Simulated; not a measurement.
# Re8U4, PBE: a self-consistent calculation at fixed positions

Program: an electronic-structure code (development build), plane waves with its own PAW datasets. The cell matches entry 2310214 of the Crystallography Open Database, at 1.042 times its volume per atom.

## Input

Lengths are in Å, energies in eV and positions fractional. Keys for the starting density, mixing and convergence are left out.

```yaml
crystal:
  lattice:
    - [2.838506, 4.653122, 0.0]
    - [2.838506, -4.653122, 0.0]
    - [0.0, 0.0, -8.576343]
  atoms:
    - { symbol: Re, position: [0.0, 0.0, 0.0] }
    - { symbol: Re, position: [0.0, 0.0, 0.5] }
    - { symbol: U, position: [0.333, 0.667, 0.937] }
    - { symbol: U, position: [0.667, 0.333, 0.437] }
    - { symbol: U, position: [0.667, 0.333, 0.063] }
    - { symbol: U, position: [0.333, 0.667, 0.563] }
    - { symbol: Re, position: [0.333, 0.167, 0.75] }
    - { symbol: Re, position: [0.667, 0.833, 0.25] }
    - { symbol: Re, position: [0.167, 0.333, 0.25] }
    - { symbol: Re, position: [0.833, 0.667, 0.75] }
    - { symbol: Re, position: [0.833, 0.167, 0.75] }
    - { symbol: Re, position: [0.167, 0.833, 0.25] }
kpoints:
  mp_grid: { grid: [4, 4, 2], shift: [0.5, 0.5, 0.0] }
magnetization:
  spin_polarized: false
scf:
  occupations: { method: fermi_dirac }
  lower_state_search: "off"
hamiltonian:
  pseudopotentials: { kind: paw }
  xc: pbe
basis:
  ecutwfc: 420
```

## Result

- Free energy: -143306.3461 eV per cell, -11942.1955 eV per atom (its zero depends on the PAW datasets)
- Energy extrapolated to zero smearing: -143305.9055 eV per cell
- Valence electrons: 176
- k-points at the start of the run: 12
- Spin: not polarised

Electrons near each atom are the smooth valence density's integral over a sphere (radii in Å: Re 1.40, U 1.40). The spheres may overlap, only waves up to 11 Å⁻¹ are summed, and the values aren't ionic charges.

| Atom | Electrons |
|---|---|
| Re 1 | 13.85 |
| Re 2 | 13.85 |
| U 3 | 10.96 |
| U 4 | 10.96 |
| U 5 | 10.96 |
| U 6 | 10.96 |
| Re 7 | 13.78 |
| Re 8 | 13.78 |
| Re 9 | 13.78 |
| Re 10 | 13.78 |
| Re 11 | 13.82 |
| Re 12 | 13.82 |

Long-wave Fourier components of the smooth valence density, as the integral over the cell of the density times exp(-iG·r), in electrons:

| h k l | d, Å | Re | Im |
|---|---|---|---|
| 0 1 0 | 4.846 | 16.2 | 0.00 |
| 1 0 0 | 4.846 | 16.2 | 0.00 |
| 1 -1 0 | 4.653 | 16.0 | 0.00 |
| 0 0 2 | 4.288 | -19.9 | 0.00 |
| 0 1 1 | 4.219 | 7.58 | 0.00 |
| 0 1 -1 | 4.219 | -7.58 | 0.00 |
| 1 0 1 | 4.219 | -7.58 | 0.00 |
| 1 0 -1 | 4.219 | 7.58 | 0.00 |
| 1 -1 1 | 4.090 | 7.54 | 0.00 |
| 1 -1 -1 | 4.090 | -7.54 | 0.00 |
| 0 1 2 | 3.212 | 0.46 | 0.00 |
| 0 1 -2 | 3.212 | 0.46 | 0.00 |
| 1 0 2 | 3.212 | 0.46 | 0.00 |
| 1 0 -2 | 3.212 | 0.46 | 0.00 |

This state isn't known to be the ground state.
